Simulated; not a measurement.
# Cl2B6Ho4, r2SCAN: a self-consistent calculation at fixed positions

Program: an electronic-structure code (development build), plane waves with its own PAW datasets. The cell is a known structure type with other elements put in, at an estimated volume. It was generated, and needn't be a real material.

## Input

Lengths are in Å, energies in eV and positions fractional. Keys for the starting density, mixing and convergence are left out.

```yaml
crystal:
  lattice:
    - [3.76474937, 0.0, 0.0]
    - [-1.88237468, 3.26036949, 0.0]
    - [0.0, 0.0, 14.8915683]
  atoms:
    - { symbol: Cl, position: [0.0, 0.0, 0.5] }
    - { symbol: Cl, position: [0.0, 0.0, 0.0] }
    - { symbol: B, position: [0.6688, 0.8344, 0.25] }
    - { symbol: B, position: [0.8344, 0.6688, 0.75] }
    - { symbol: B, position: [0.1656, 0.8344, 0.25] }
    - { symbol: B, position: [0.3312, 0.1656, 0.75] }
    - { symbol: B, position: [0.1656, 0.3312, 0.25] }
    - { symbol: B, position: [0.8344, 0.1656, 0.75] }
    - { symbol: Ho, position: [0.6667, 0.3333, 0.37005] }
    - { symbol: Ho, position: [0.3334, 0.6667, 0.87005] }
    - { symbol: Ho, position: [0.6667, 0.3333, 0.12995] }
    - { symbol: Ho, position: [0.3333, 0.6666, 0.62995] }
kpoints:
  mp_grid: { grid: [6, 6, 2], shift: [0.0, 0.0, 0.5] }
magnetization:
  spin_polarized: false
scf:
  occupations: { method: gaussian, width: 0.1544 }
  lower_state_search: standard
hamiltonian:
  pseudopotentials: { kind: paw }
  xc: r2scan
basis:
  ecutwfc: 500
```

## Result

- Free energy: -48426.3460 eV per cell, -4035.5288 eV per atom (its zero depends on the PAW datasets)
- Energy extrapolated to zero smearing: -48425.9373 eV per cell
- Valence electrons: 116
- k-points at the start of the run: 21
- Spin: not polarised

Electrons near each atom are the smooth valence density's integral over a sphere (radii in Å: Cl 1.28, B 1.15, Ho 1.40). The spheres may overlap, only waves up to 11 Å⁻¹ are summed, and the values aren't ionic charges.

| Atom | Electrons |
|---|---|
| Cl 1 | 6.32 |
| Cl 2 | 6.32 |
| B 3 | 3.05 |
| B 4 | 3.05 |
| B 5 | 3.05 |
| B 6 | 3.05 |
| B 7 | 3.05 |
| B 8 | 3.05 |
| Ho 9 | 19.13 |
| Ho 10 | 19.13 |
| Ho 11 | 19.13 |
| Ho 12 | 19.13 |

Long-wave Fourier components of the smooth valence density, as its integral over the cell times exp(-iG·r), in electrons:

| h k l | d, Å | Re | Im |
|---|---|---|---|
| 0 0 2 | 7.446 | -8.60 | 0.00 |
| 0 0 4 | 3.723 | -41.6 | 0.00 |
| 1 0 0 | 3.260 | -19.3 | 0.00 |
| 0 1 0 | 3.260 | -19.3 | 0.00 |
| 1 -1 0 | 3.260 | -19.3 | 0.01 |
| 1 0 1 | 3.185 | 33.2 | 0.00 |
| 1 0 -1 | 3.185 | -33.2 | 0.01 |
| 0 1 1 | 3.185 | -33.2 | 0.00 |
| 0 1 -1 | 3.185 | 33.2 | 0.01 |
| 1 -1 1 | 3.185 | -33.2 | 0.01 |
| 1 -1 -1 | 3.185 | 33.2 | -0.01 |
| 1 0 2 | 2.987 | 7.27 | -0.01 |
| 1 0 -2 | 2.987 | 7.28 | 0.01 |
| 0 1 2 | 2.987 | 7.27 | 0.01 |

This state isn't known to be the ground state.
